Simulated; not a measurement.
# Pt4In4Sr4, a composed functional: a self-consistent calculation at fixed positions

Program: an electronic-structure code (development build), plane waves with its own PAW datasets. The cell is a known structure type with other elements put in, at an estimated volume. It was generated, and needn't be a real material.

## Input

Lengths are in Å, energies in eV and positions fractional. Keys for the starting density, mixing and convergence are left out.

```yaml
crystal:
  lattice:
    - [7.488624, 0.0, 0.0]
    - [0.0, 4.497289, 0.0]
    - [0.0, 0.0, 8.595459]
  atoms:
    - { symbol: Pt, position: [0.2702, 0.25, 0.3759] }
    - { symbol: Pt, position: [0.2298, 0.75, 0.8759] }
    - { symbol: Pt, position: [0.7702, 0.25, 0.1241] }
    - { symbol: Pt, position: [0.7298, 0.75, 0.6241] }
    - { symbol: In, position: [0.1484, 0.25, 0.065] }
    - { symbol: In, position: [0.3516, 0.75, 0.565] }
    - { symbol: In, position: [0.6484, 0.25, 0.435] }
    - { symbol: In, position: [0.8516, 0.75, 0.935] }
    - { symbol: Sr, position: [0.0291, 0.25, 0.6787] }
    - { symbol: Sr, position: [0.4709, 0.75, 0.1787] }
    - { symbol: Sr, position: [0.5291, 0.25, 0.8213] }
    - { symbol: Sr, position: [0.9709, 0.75, 0.3213] }
kpoints:
  mp_grid: { grid: [3, 4, 2], shift: [0.0, 0.5, 0.0] }
magnetization:
  spin_polarized: false
scf:
  occupations: { method: fermi_dirac }
  lower_state_search: "off"
hamiltonian:
  pseudopotentials: { kind: paw }
  xc: { exchange: rpw86, correlation: vwn5 }
basis:
  ecutwfc: 420
```

## Result

- Free energy: -88094.2466 eV per cell, -7341.1872 eV per atom (its zero depends on the PAW datasets)
- Energy extrapolated to zero smearing: -88094.1294 eV per cell
- Valence electrons: 164
- k-points at the start of the run: 8
- Spin: not polarised

Electrons near each atom are the smooth valence density's integral over a sphere (radii in Å: Pt 1.40, In 1.40, Sr 1.40). The spheres may overlap, only waves up to 11 Å⁻¹ are summed, and the values aren't ionic charges.

| Atom | Electrons |
|---|---|
| Pt 1 | 17.04 |
| Pt 2 | 17.04 |
| Pt 3 | 17.04 |
| Pt 4 | 17.04 |
| In 5 | 11.60 |
| In 6 | 11.60 |
| In 7 | 11.60 |
| In 8 | 11.60 |
| Sr 9 | 8.13 |
| Sr 10 | 8.13 |
| Sr 11 | 8.13 |
| Sr 12 | 8.13 |

Long-wave Fourier components of the smooth valence density, as its integral over the cell times exp(-iG·r), in electrons:

| h k l | d, Å | Re | Im |
|---|---|---|---|
| 1 0 1 | 5.646 | 16.4 | 0.00 |
| 1 0 -1 | 5.646 | 16.4 | 0.00 |
| 0 0 2 | 4.298 | 10.9 | 0.00 |
| 0 1 1 | 3.985 | -30.7 | 0.00 |
| 0 1 -1 | 3.985 | 30.7 | 0.00 |
| 2 0 0 | 3.744 | -39.3 | 0.00 |
| 1 0 2 | 3.728 | 27.3 | 0.00 |
| 1 0 -2 | 3.728 | -27.3 | 0.00 |
| 1 1 1 | 3.518 | 11.5 | 0.00 |
| 1 1 -1 | 3.518 | 11.5 | 0.00 |
| 1 -1 1 | 3.518 | -11.5 | 0.00 |
| 1 -1 -1 | 3.518 | -11.5 | 0.00 |
| 2 0 1 | 3.433 | 2.67 | 0.00 |
| 2 0 -1 | 3.433 | -2.67 | 0.00 |

This state isn't known to be the ground state.
